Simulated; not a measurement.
# NMnCa3, CAM-B3LYP: a self-consistent calculation at fixed positions

Program: an electronic-structure code (development build), plane waves with its own PAW datasets. The cell is a known structure type with other elements put in, at an estimated volume. It was generated, and needn't be a real material.

## Input

Lengths are in Å, energies in eV and positions fractional. Keys for the starting density, mixing and convergence are left out.

```yaml
crystal:
  lattice:
    - [4.78349353, 0.0, 0.0]
    - [0.0, 4.78349353, 0.0]
    - [0.0, 0.0, 4.78349353]
  atoms:
    - { symbol: "N", position: [0.0, 0.0, 0.0], spin: 0.0 }
    - { symbol: Mn, position: [0.5, 0.5, 0.5], spin: 4.5 }
    - { symbol: Ca, position: [0.0, 0.5, 0.5], spin: 0.0 }
    - { symbol: Ca, position: [0.5, 0.0, 0.5], spin: 0.0 }
    - { symbol: Ca, position: [0.5, 0.5, 0.0], spin: 0.0 }
kpoints:
  mp_grid: { grid: [4, 4, 4], shift: [0, 0, 0] }
magnetization:
  spin_polarized: true
scf:
  occupations: { method: fermi_dirac }
hamiltonian:
  pseudopotentials: { kind: paw }
  xc: cam_b3lyp
basis:
  ecutwfc: 420
```

## Result

- Free energy: -9751.2205 eV per cell, -1950.2441 eV per atom (its zero depends on the PAW datasets)
- Energy extrapolated to zero smearing: -9751.2204 eV per cell
- Valence electrons: 50
- k-points at the start of the run: 10
- Spin: collinear
- Total spin moment of the cell: about 2.0 μB

Electrons near each atom are the smooth valence density's integral over a sphere (radii in Å: N 1.02, Mn 1.40, Ca 1.40). The spheres may overlap, only waves up to 11 Å⁻¹ are summed, and the values aren't ionic charges. The spin moments are the program's own, from other spheres that don't overlap.

| Atom | Electrons | Spin moment, μB |
|---|---|---|
| N 1 | 4.34 | 0.05 |
| Mn 2 | 15.24 | 2.04 |
| Ca 3 | 8.70 | -0.01 |
| Ca 4 | 8.70 | -0.01 |
| Ca 5 | 8.70 | -0.01 |

Long-wave Fourier components of the smooth valence density, as its integral over the cell times exp(-iG·r), in electrons:

| h k l | d, Å | Re | Im |
|---|---|---|---|
| 0 0 1 | 4.784 | -16.0 | 0.00 |
| 0 1 0 | 4.784 | -16.0 | 0.00 |
| 1 0 0 | 4.784 | -16.0 | 0.00 |
| 0 1 1 | 3.382 | 9.20 | 0.00 |
| 0 1 -1 | 3.382 | 9.20 | 0.00 |
| 1 0 1 | 3.382 | 9.20 | 0.00 |
| 1 0 -1 | 3.382 | 9.20 | 0.00 |
| 1 1 0 | 3.382 | 9.20 | 0.00 |
| 1 -1 0 | 3.382 | 9.20 | 0.00 |
| 1 1 1 | 2.762 | 8.74 | 0.00 |
| 1 1 -1 | 2.762 | 8.74 | 0.00 |
| 1 -1 1 | 2.762 | 8.74 | 0.00 |
| 1 -1 -1 | 2.762 | 8.74 | 0.00 |
| 0 0 2 | 2.392 | 25.0 | 0.00 |

This state isn't known to be the ground state.
